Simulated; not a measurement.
# Sm2Sb2, PBE: a self-consistent calculation at fixed positions

Program: an electronic-structure code (development build), plane waves with its own PAW datasets. The cell matches entry 9008720 of the Crystallography Open Database, at 1.007 times its volume per atom.

## Input

Lengths are in Å, energies in eV and positions fractional. Keys for the starting density, mixing and convergence are left out.

```yaml
crystal:
  lattice:
    - [3.14294994, 3.14294994, 6.28589987]
    - [-3.14294994, 3.14294994, 0.0]
    - [3.14294994, 3.14294994, 0.0]
  atoms:
    - { symbol: Sm, position: [0.0, 0.0, 0.0], spin: 5.0 }
    - { symbol: Sm, position: [0.5, 0.5, 0.0], spin: -5.0 }
    - { symbol: Sb, position: [0.0, 0.5, 0.5] }
    - { symbol: Sb, position: [0.5, 0.0, 0.5] }
kpoints:
  mp_grid: { grid: [3, 4, 5], shift: [0.5, 0.5, 0.5] }
magnetization:
  spin_polarized: true
scf:
  occupations: { method: fermi_dirac }
hamiltonian:
  pseudopotentials: { kind: paw }
  xc: pbe
basis:
  ecutwfc: 420
```

## Result

- Free energy: -29461.9865 eV per cell, -7365.4966 eV per atom (its zero depends on the PAW datasets)
- Energy extrapolated to zero smearing: -29461.7378 eV per cell
- Valence electrons: 62
- k-points at the start of the run: 16
- Spin: collinear
- Total spin moment of the cell: about 0.0 μB

Electrons near each atom are the smooth valence density's integral over a sphere (radii in Å: Sm 1.40, Sb 1.40). The spheres may overlap, only waves up to 11 Å⁻¹ are summed, and the values aren't ionic charges. The spin moments are the program's own, from other spheres that don't overlap.

| Atom | Electrons | Spin moment, μB |
|---|---|---|
| Sm 1 | 13.72 | 5.46 |
| Sm 2 | 13.72 | -5.46 |
| Sb 3 | 13.27 | -0.05 |
| Sb 4 | 13.27 | 0.05 |

Long-wave Fourier components of the smooth valence density, as its integral over the cell times exp(-iG·r), in electrons:

| h k l | d, Å | Re | Im |
|---|---|---|---|
| 0 0 1 | 3.629 | -0.21 | 0.00 |
| 1 1 0 | 3.629 | -0.20 | 0.00 |
| 1 -1 0 | 3.629 | -0.20 | 0.00 |
| 2 0 1 | 3.629 | -0.21 | 0.00 |
| 1 1 1 | 3.143 | 36.6 | 0.00 |
| 1 -1 1 | 3.143 | 36.6 | 0.00 |
| 2 0 0 | 3.143 | 36.6 | 0.00 |
| 0 2 0 | 2.222 | 25.4 | 0.00 |
| 2 0 2 | 2.222 | 25.4 | 0.00 |
| 1 1 -1 | 2.222 | 25.4 | 0.00 |
| 1 -1 -1 | 2.222 | 25.4 | 0.00 |
| 3 1 1 | 2.222 | 25.4 | 0.00 |
| 3 -1 1 | 2.222 | 25.4 | 0.00 |
| 0 2 1 | 1.895 | -1.43 | 0.00 |

This state isn't known to be the ground state. An open f shell has many self-consistent states, and a run often ends in a higher one.
